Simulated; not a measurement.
# Hg3Cu, a composed functional: a self-consistent calculation at fixed positions

Program: an electronic-structure code (development build), plane waves with its own PAW datasets. The cell is a crystal's, with a point defect. It was generated, and needn't be a real material.

## Input

Lengths are in Å, energies in eV and positions fractional. Keys for the starting density, mixing and convergence are left out.

```yaml
crystal:
  lattice:
    - [4.226295, -0.010012, -0.009658]
    - [-0.010012, 4.511264, 0.063355]
    - [-0.009658, 0.063355, 4.375931]
  atoms:
    - { symbol: Hg, position: [0.045089, 0.450937, 0.537902] }
    - { symbol: Hg, position: [0.465803, 0.054134, 0.511262] }
    - { symbol: Hg, position: [0.534877, 0.549304, 0.958127] }
    - { symbol: Cu, position: [0.057518, 0.056806, 0.016547] }
kpoints:
  mp_grid: { grid: [4, 4, 4], shift: [0.5, 0.0, 0.5] }
magnetization:
  spin_polarized: false
scf:
  occupations: { method: fermi_dirac }
  lower_state_search: "off"
hamiltonian:
  pseudopotentials: { kind: paw }
  xc:
    exchange: { pbe: { weight: 1.0, kappa: 0.968, mu: 0.1841 } }
    correlation: { pbe: { weight: 1.0, beta: 0.0565 } }
basis:
  ecutwfc: 420
```

## Result

- Free energy: -47910.1746 eV per cell, -11977.5437 eV per atom (its zero depends on the PAW datasets)
- Energy extrapolated to zero smearing: -47910.1354 eV per cell
- Valence electrons: 79
- k-points at the start of the run: 32
- Spin: not polarised

Electrons near each atom are the smooth valence density's integral over a sphere (radii in Å: Hg 1.40, Cu 1.40). The spheres may overlap, only waves up to 11 Å⁻¹ are summed, and the values aren't ionic charges.

| Atom | Electrons |
|---|---|
| Hg 1 | 18.68 |
| Hg 2 | 18.65 |
| Hg 3 | 18.59 |
| Cu 4 | 18.21 |

Long-wave Fourier components of the smooth valence density, as its integral over the cell times exp(-iG·r), in electrons:

| h k l | d, Å | Re | Im |
|---|---|---|---|
| 0 1 0 | 4.510 | 0.26 | -11.1 |
| 0 0 1 | 4.375 | 0.67 | 7.21 |
| 1 0 0 | 4.226 | -0.07 | -10.1 |
| 0 1 1 | 3.186 | 1.33 | 0.10 |
| 0 1 -1 | 3.096 | 2.10 | 13.3 |
| 1 -1 0 | 3.091 | 6.01 | 1.48 |
| 1 1 0 | 3.077 | -3.33 | -14.9 |
| 1 0 -1 | 3.046 | 2.46 | 6.26 |
| 1 0 1 | 3.033 | 2.01 | 0.97 |
| 1 -1 -1 | 2.552 | 42.5 | 2.05 |
| 1 1 1 | 2.536 | 40.1 | -16.9 |
| 1 1 -1 | 2.498 | 38.6 | -12.9 |
| 1 -1 1 | 2.498 | 39.2 | -0.64 |
| 0 2 0 | 2.255 | 31.6 | -14.0 |

This state isn't known to be the ground state.
